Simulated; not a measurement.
# Ho2O4H4, PBE +U: a self-consistent calculation at fixed positions

Program: an electronic-structure code (development build), plane waves with its own PAW datasets. The cell is a known structure type with other elements put in, at an estimated volume. It was generated, and needn't be a real material.

## Input

Lengths are in Å, energies in eV and positions fractional. Keys for the starting density, mixing and convergence are left out.

```yaml
crystal:
  lattice:
    - [3.36815329, 0.0, 0.0]
    - [-1.68407715, 2.9169093, 0.0]
    - [0.0, 0.0, 10.22643362]
  atoms:
    - { symbol: Ho, position: [0.0, 0.0, 0.0] }
    - { symbol: Ho, position: [0.0, 0.0, 0.5] }
    - { symbol: O, position: [0.3333, 0.6667, 0.39065] }
    - { symbol: O, position: [0.3333, 0.6667, 0.89065] }
    - { symbol: O, position: [0.6667, 0.3333, 0.10935] }
    - { symbol: O, position: [0.6667, 0.3333, 0.60935] }
    - { symbol: H, position: [0.3616, 0.6384, 0.29195] }
    - { symbol: H, position: [0.3616, 0.6384, 0.79195] }
    - { symbol: H, position: [0.6384, 0.3616, 0.20805] }
    - { symbol: H, position: [0.6384, 0.3616, 0.70805] }
kpoints:
  mp_grid: { grid: [6, 6, 2], shift: [0.0, 0.0, 0.0] }
magnetization:
  spin_polarized: true
scf:
  occupations: { method: methfessel_paxton, width: 0.0131 }
hamiltonian:
  pseudopotentials: { kind: paw }
  xc: pbe
  hubbard:
    projectors: all-electron-ortho-atomic
    sites: [{ species: Ho, l: f, u_eff: 7.25 }]
basis:
  ecutwfc: 420
```

## Result

- Free energy: -24975.8990 eV per cell, -2497.5899 eV per atom (its zero depends on the PAW datasets)
- Energy extrapolated to zero smearing: -24975.8990 eV per cell
- Valence electrons: 70
- k-points at the start of the run: 40 (the crystal's symmetry wasn't imposed)
- Spin: collinear
- Total spin moment of the cell: about 0.0 μB

Electrons near each atom are the smooth valence density's integral over a sphere (radii in Å: Ho 1.40, O 0.95, H 0.66). The spheres may overlap, only waves up to 11 Å⁻¹ are summed, and the values aren't ionic charges. The spin moments are the program's own, from other spheres that don't overlap.

| Atom | Electrons | Spin moment, μB |
|---|---|---|
| Ho 1 | 19.48 | -2.97 |
| Ho 2 | 19.48 | 2.97 |
| O 3 | 5.88 | 0.00 |
| O 4 | 5.88 | 0.00 |
| O 5 | 5.88 | 0.00 |
| O 6 | 5.88 | 0.00 |
| H 7 | 0.93 | 0.00 |
| H 8 | 0.93 | 0.00 |
| H 9 | 0.93 | 0.00 |
| H 10 | 0.93 | 0.00 |

Long-wave Fourier components of the smooth valence density, as its integral over the cell times exp(-iG·r), in electrons:

| h k l | d, Å | Re | Im |
|---|---|---|---|
| 0 0 2 | 5.113 | 37.1 | 0.00 |
| 0 1 0 | 2.917 | 16.9 | 0.00 |
| 1 -1 0 | 2.917 | 17.8 | 0.00 |
| 1 0 0 | 2.917 | 16.9 | 0.00 |
| 0 0 4 | 2.557 | 10.2 | 0.00 |
| 0 1 2 | 2.534 | 9.45 | 0.00 |
| 0 1 -2 | 2.534 | 38.0 | 0.00 |
| 1 -1 2 | 2.534 | 8.69 | 0.00 |
| 1 -1 -2 | 2.534 | 37.7 | 0.00 |
| 1 0 2 | 2.534 | 38.0 | 0.00 |
| 1 0 -2 | 2.534 | 9.45 | 0.00 |
| 0 1 4 | 1.923 | 20.2 | 0.00 |
| 0 1 -4 | 1.923 | 26.2 | 0.00 |
| 1 -1 4 | 1.923 | 20.7 | 0.00 |

This state isn't known to be the ground state. An open f shell has many self-consistent states, and a run often ends in a higher one.
